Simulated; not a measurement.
# O6Se2Ag6N2, a composed functional: a self-consistent calculation at fixed positions

Program: an electronic-structure code (development build), plane waves with its own PAW datasets. The cell is a known structure type with other elements put in, at an estimated volume, with no exact symmetry. It was generated, and needn't be a real material.

## Input

Lengths are in Å, energies in eV and positions fractional. Keys for the starting density, mixing and convergence are left out.

```yaml
crystal:
  lattice:
    - [4.2650186, 2.46676589, 3.81724841]
    - [-4.2711332, 2.46570752, 3.82475555]
    - [-0.00397449, -4.93656165, 3.82363623]
  atoms:
    - { symbol: O, position: [0.182173, 0.150364, 0.837106] }
    - { symbol: O, position: [0.850582, 0.209037, 0.130849] }
    - { symbol: O, position: [0.141067, 0.843397, 0.193687] }
    - { symbol: O, position: [0.362642, 0.596122, 0.678097] }
    - { symbol: O, position: [0.634142, 0.688172, 0.347844] }
    - { symbol: O, position: [0.703744, 0.336171, 0.673688] }
    - { symbol: Se, position: [0.018637, 0.99867, 0.024167] }
    - { symbol: Se, position: [0.502079, 0.498393, 0.501835] }
    - { symbol: Ag, position: [0.978861, 0.836451, 0.545591] }
    - { symbol: Ag, position: [0.493656, 0.967877, 0.840466] }
    - { symbol: Ag, position: [0.81061, 0.547034, 0.96538] }
    - { symbol: Ag, position: [0.01703, 0.339112, 0.50412] }
    - { symbol: Ag, position: [0.340757, 0.498438, 0.037643] }
    - { symbol: Ag, position: [0.474595, 0.02275, 0.310528] }
    - { symbol: "N", position: [0.858437, 0.857593, 0.833514] }
    - { symbol: "N", position: [0.346577, 0.344264, 0.330425] }
kpoints:
  mp_grid: { grid: [3, 3, 3], shift: [0.5, 0.0, 0.5] }
magnetization:
  spin_polarized: false
scf:
  occupations: { method: gaussian, width: 0.0218 }
  lower_state_search: "off"
hamiltonian:
  pseudopotentials: { kind: paw }
  xc:
    exchange: { pbe: { weight: 1.0, kappa: 0.702, mu: 0.2577 } }
    correlation: { pbe: { weight: 1.0, beta: 0.0855 } }
basis:
  ecutwfc: 420
```

## Result

- Free energy: -60791.6869 eV per cell, -3799.4804 eV per atom (its zero depends on the PAW datasets)
- Energy extrapolated to zero smearing: -60791.6869 eV per cell
- Valence electrons: 192
- k-points at the start of the run: 14
- Spin: not polarised

Electrons near each atom are the smooth valence density's integral over a sphere (radii in Å: O 0.95, Se 1.40, Ag 1.40, N 1.02). The spheres may overlap, only waves up to 11 Å⁻¹ are summed, and the values aren't ionic charges.

| Atom | Electrons |
|---|---|
| O 1 | 5.64 |
| O 2 | 5.62 |
| O 3 | 5.83 |
| O 4 | 6.02 |
| O 5 | 5.70 |
| O 6 | 5.55 |
| Se 7 | 17.12 |
| Se 8 | 17.61 |
| Ag 9 | 18.17 |
| Ag 10 | 17.94 |
| Ag 11 | 18.04 |
| Ag 12 | 17.97 |
| Ag 13 | 18.08 |
| Ag 14 | 17.99 |
| N 15 | 4.91 |
| N 16 | 4.89 |

Long-wave Fourier components of the smooth valence density, as its integral over the cell times exp(-iG·r), in electrons:

| h k l | d, Å | Re | Im |
|---|---|---|---|
| 0 0 1 | 6.221 | 3.02 | 2.38 |
| 0 1 0 | 6.217 | -1.56 | 3.83 |
| 1 0 0 | 6.210 | -2.50 | -2.66 |
| 0 1 1 | 4.535 | 3.41 | 2.26 |
| 1 1 0 | 4.531 | 2.93 | -4.92 |
| 1 0 1 | 4.528 | -7.91 | 6.00 |
| 1 0 -1 | 4.273 | 9.75 | -6.82 |
| 0 1 -1 | 4.272 | 14.6 | 6.88 |
| 1 -1 0 | 4.268 | 15.8 | -3.52 |
| 1 1 1 | 3.822 | 3.75 | -5.67 |
| 1 1 -1 | 3.522 | -2.79 | -2.36 |
| 1 -1 -1 | 3.521 | -1.96 | -4.52 |
| 1 -1 1 | 3.518 | 1.90 | -2.80 |
| 0 0 2 | 3.111 | 37.1 | 8.51 |

This state isn't known to be the ground state.
